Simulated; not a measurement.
# S2CrCu, LDA: a self-consistent calculation at fixed positions

Program: an electronic-structure code (development build), plane waves with its own PAW datasets. The cell matches entry 1537383 of the Crystallography Open Database, at 0.986 times its volume per atom.

## Input

Lengths are in Å, energies in eV and positions fractional. Keys for the starting density, mixing and convergence are left out.

```yaml
crystal:
  lattice:
    - [1.73778971, 1.0033098, 6.26042227]
    - [-1.73778971, 1.0033098, 6.26042227]
    - [0.0, -2.00662956, 6.26042227]
  atoms:
    - { symbol: S, position: [0.26, 0.26, 0.26] }
    - { symbol: Cr, position: [0.86, 0.86, 0.86] }
    - { symbol: S, position: [0.13, 0.13, 0.13] }
    - { symbol: Cu, position: [0.0, 0.0, 0.0] }
kpoints:
  mp_grid: { grid: [6, 6, 6], shift: [0.5, 0.5, 0.5] }
magnetization:
  spin_polarized: false
scf:
  occupations: { method: fermi_dirac, width: 0.0227 }
  lower_state_search: "off"
hamiltonian:
  pseudopotentials: { kind: paw }
  xc: lda
basis:
  ecutwfc: 420
```

## Result

- Free energy: -11618.5603 eV per cell, -2904.6401 eV per atom (its zero depends on the PAW datasets)
- Energy extrapolated to zero smearing: -11618.5592 eV per cell
- Valence electrons: 45
- k-points at the start of the run: 28
- Spin: not polarised

Electrons near each atom are the smooth valence density's integral over a sphere (radii in Å: S 1.32, Cr 1.40, Cu 1.40). The spheres may overlap, only waves up to 11 Å⁻¹ are summed, and the values aren't ionic charges.

| Atom | Electrons |
|---|---|
| S 1 | 5.60 |
| Cr 2 | 13.84 |
| S 3 | 5.48 |
| Cu 4 | 18.46 |

Long-wave Fourier components of the smooth valence density, as its integral over the cell times exp(-iG·r), in electrons:

| h k l | d, Å | Re | Im |
|---|---|---|---|
| 1 1 1 | 6.260 | 3.80 | 7.71 |
| 2 2 2 | 3.130 | 17.9 | -4.38 |
| 0 1 0 | 2.972 | 22.0 | 2.82 |
| 1 0 0 | 2.972 | 22.0 | 2.82 |
| 0 0 1 | 2.972 | 22.0 | 2.82 |
| 0 1 1 | 2.866 | 10.0 | 6.90 |
| 1 0 1 | 2.866 | 10.0 | 6.90 |
| 1 1 0 | 2.866 | 10.0 | 6.90 |
| 1 2 1 | 2.534 | 5.63 | -3.24 |
| 2 1 1 | 2.534 | 5.63 | -3.24 |
| 1 1 2 | 2.534 | 5.63 | -3.24 |
| 1 2 2 | 2.349 | 9.06 | -7.53 |
| 2 1 2 | 2.349 | 9.06 | -7.53 |
| 2 2 1 | 2.349 | 9.06 | -7.53 |

This state isn't known to be the ground state.
